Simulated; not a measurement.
# VIr2, LDA: a self-consistent calculation at fixed positions

Program: an electronic-structure code (development build), plane waves with its own PAW datasets. The cell is a known structure type with other elements put in, then strained and with its atoms displaced. It was generated, and needn't be a real material.

## Input

Lengths are in Å, energies in eV and positions fractional. Keys for the starting density, mixing and convergence are left out.

```yaml
crystal:
  lattice:
    - [-0.081543, -0.045738, 3.690976]
    - [2.64315, 0.040709, -0.059782]
    - [1.423411, 4.18124, -1.925677]
  atoms:
    - { symbol: V, position: [0.967471, 0.977059, 0.973604] }
    - { symbol: Ir, position: [0.348984, 0.717543, 0.698567] }
    - { symbol: Ir, position: [0.690278, 0.352039, 0.369294] }
kpoints:
  mp_grid: { grid: [5, 7, 4], shift: [0.5, 0.0, 0.0] }
magnetization:
  spin_polarized: false
scf:
  occupations: { method: fermi_dirac, width: 0.0231 }
  lower_state_search: "off"
hamiltonian:
  pseudopotentials: { kind: paw }
  xc: lda
basis:
  ecutwfc: 420
```

## Result

- Free energy: -26187.7234 eV per cell, -8729.2411 eV per atom (its zero depends on the PAW datasets)
- Energy extrapolated to zero smearing: -26187.7201 eV per cell
- Valence electrons: 47
- k-points at the start of the run: 71
- Spin: not polarised

Electrons near each atom are the smooth valence density's integral over a sphere (radii in Å: V 1.40, Ir 1.40). The spheres may overlap, only waves up to 11 Å⁻¹ are summed, and the values aren't ionic charges.

| Atom | Electrons |
|---|---|
| V 1 | 12.87 |
| Ir 2 | 16.49 |
| Ir 3 | 16.34 |

Long-wave Fourier components of the smooth valence density, as its integral over the cell times exp(-iG·r), in electrons:

| h k l | d, Å | Re | Im |
|---|---|---|---|
| 0 0 1 | 4.136 | -2.65 | 4.42 |
| 1 0 -1 | 3.398 | -2.20 | -0.69 |
| 1 0 0 | 3.339 | -1.58 | 3.16 |
| 0 1 1 | 2.537 | -1.68 | 6.23 |
| 0 1 0 | 2.494 | 0.66 | 2.47 |
| 1 0 -2 | 2.233 | 19.3 | 3.24 |
| 1 -1 -1 | 2.193 | 18.8 | 3.35 |
| 1 0 1 | 2.184 | 18.2 | -2.08 |
| 1 1 0 | 2.103 | 17.2 | -2.10 |
| 0 0 2 | 2.068 | 0.32 | 4.36 |
| 1 -1 -2 | 1.969 | 1.45 | -3.78 |
| 0 1 2 | 1.935 | 13.2 | -3.89 |
| 1 -1 0 | 1.907 | -0.92 | -0.25 |
| 1 1 1 | 1.882 | 0.75 | 4.97 |

This state isn't known to be the ground state.
